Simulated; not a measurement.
# Be16S15C, PBE: a self-consistent calculation at fixed positions

Program: an electronic-structure code (development build), plane waves with its own PAW datasets. The cell is a crystal's, with a point defect. It was generated, and needn't be a real material.

## Input

Lengths are in Å, energies in eV and positions fractional. Keys for the starting density, mixing and convergence are left out.

```yaml
crystal:
  lattice:
    - [-4.87040236, 4.87040236, 4.87040236]
    - [4.87040236, -4.87040236, 4.87040236]
    - [4.87040236, 4.87040236, -4.87040236]
  atoms:
    - { symbol: Be, position: [0.0, 0.0, 0.0] }
    - { symbol: Be, position: [0.0, 0.25, 0.75] }
    - { symbol: Be, position: [0.0, 0.5, 0.5] }
    - { symbol: Be, position: [0.0, 0.75, 0.25] }
    - { symbol: Be, position: [0.25, 0.0, 0.75] }
    - { symbol: Be, position: [0.25, 0.25, 0.5] }
    - { symbol: Be, position: [0.25, 0.5, 0.25] }
    - { symbol: Be, position: [0.25, 0.75, 0.0] }
    - { symbol: Be, position: [0.5, 0.0, 0.5] }
    - { symbol: Be, position: [0.5, 0.25, 0.25] }
    - { symbol: Be, position: [0.5, 0.5, 0.0] }
    - { symbol: Be, position: [0.5, 0.75, 0.75] }
    - { symbol: Be, position: [0.75, 0.0, 0.25] }
    - { symbol: Be, position: [0.75, 0.25, 0.0] }
    - { symbol: Be, position: [0.75, 0.5, 0.75] }
    - { symbol: Be, position: [0.75, 0.75, 0.5] }
    - { symbol: S, position: [0.25, 0.25, 0.25] }
    - { symbol: S, position: [0.25, 0.5, 0.0] }
    - { symbol: S, position: [0.25, 0.75, 0.75] }
    - { symbol: S, position: [0.25, 0.0, 0.5] }
    - { symbol: S, position: [0.5, 0.25, 0.0] }
    - { symbol: S, position: [0.5, 0.5, 0.75] }
    - { symbol: S, position: [0.5, 0.75, 0.5] }
    - { symbol: S, position: [0.5, 0.0, 0.25] }
    - { symbol: S, position: [0.75, 0.25, 0.75] }
    - { symbol: S, position: [0.75, 0.5, 0.5] }
    - { symbol: S, position: [0.75, 0.75, 0.25] }
    - { symbol: S, position: [0.75, 0.0, 0.0] }
    - { symbol: S, position: [0.0, 0.25, 0.5] }
    - { symbol: S, position: [0.0, 0.5, 0.25] }
    - { symbol: S, position: [0.0, 0.75, 0.0] }
    - { symbol: C, position: [0.0, 0.0, 0.75], spin: 2.0 }
kpoints:
  mp_grid: { grid: [3, 3, 3], shift: [0.0, 0.0, 0.0] }
magnetization:
  spin_polarized: true
scf:
  occupations: { method: fermi_dirac }
hamiltonian:
  pseudopotentials: { kind: paw }
  xc: pbe
basis:
  ecutwfc: 420
```

## Result

- Free energy: -15293.2711 eV per cell, -477.9147 eV per atom (its zero depends on the PAW datasets)
- Energy extrapolated to zero smearing: -15293.1848 eV per cell
- Valence electrons: 126
- k-points at the start of the run: 4
- Spin: collinear
- Total spin moment of the cell: about 2.0 μB

Electrons near each atom are the smooth valence density's integral over a sphere (radii in Å: Be 1.31, S 1.32, C 1.06). The spheres may overlap, only waves up to 11 Å⁻¹ are summed, and the values aren't ionic charges. The spin moments are the program's own, from other spheres that don't overlap.

| Atom | Electrons | Spin moment, μB |
|---|---|---|
| Be 1 | 2.19 | 0.04 |
| Be 2 | 2.19 | 0.04 |
| Be 3 | 2.38 | 0.00 |
| Be 4 | 2.38 | 0.00 |
| Be 5 | 2.19 | 0.04 |
| Be 6 | 2.38 | 0.00 |
| Be 7 | 2.38 | 0.00 |
| Be 8 | 2.38 | 0.00 |
| Be 9 | 2.38 | 0.00 |
| Be 10 | 2.38 | 0.00 |
| Be 11 | 2.38 | 0.00 |
| Be 12 | 2.38 | 0.00 |
| Be 13 | 2.38 | 0.00 |
| Be 14 | 2.38 | 0.00 |
| Be 15 | 2.38 | 0.00 |
| Be 16 | 2.19 | 0.04 |
| S 17 | 5.57 | 0.01 |
| S 18 | 5.57 | 0.01 |
| S 19 | 5.57 | 0.01 |
| S 20 | 5.57 | 0.01 |
| S 21 | 5.57 | 0.01 |
| S 22 | 5.58 | 0.01 |
| S 23 | 5.57 | 0.01 |
| S 24 | 5.58 | 0.01 |
| S 25 | 5.57 | 0.01 |
| S 26 | 5.57 | 0.01 |
| S 27 | 5.57 | 0.01 |
| S 28 | 5.57 | 0.01 |
| S 29 | 5.57 | 0.01 |
| S 30 | 5.58 | 0.01 |
| S 31 | 5.57 | 0.01 |
| C 32 | 3.36 | 0.85 |

Long-wave Fourier components of the smooth valence density, as its integral over the cell times exp(-iG·r), in electrons:

| h k l | d, Å | Re | Im |
|---|---|---|---|
| 0 0 1 | 6.888 | 0.00 | -1.48 |
| 0 1 0 | 6.888 | -1.48 | 0.00 |
| 0 1 -1 | 6.888 | 0.00 | 1.48 |
| 1 0 0 | 6.888 | -1.48 | 0.00 |
| 1 0 -1 | 6.888 | 0.00 | 1.48 |
| 1 -1 0 | 6.888 | -1.48 | 0.00 |
| 1 1 -1 | 4.870 | 0.00 | 1.09 |
| 1 -1 1 | 4.870 | 0.00 | -1.09 |
| 1 -1 -1 | 4.870 | 0.00 | 1.09 |
| 0 2 -1 | 3.977 | -0.03 | 0.81 |
| 1 1 0 | 3.977 | -0.81 | 0.03 |
| 1 1 -2 | 3.977 | 0.81 | -0.03 |
| 0 1 1 | 3.977 | -0.03 | -0.81 |
| 0 1 -2 | 3.977 | 0.81 | -0.03 |

This state isn't known to be the ground state.
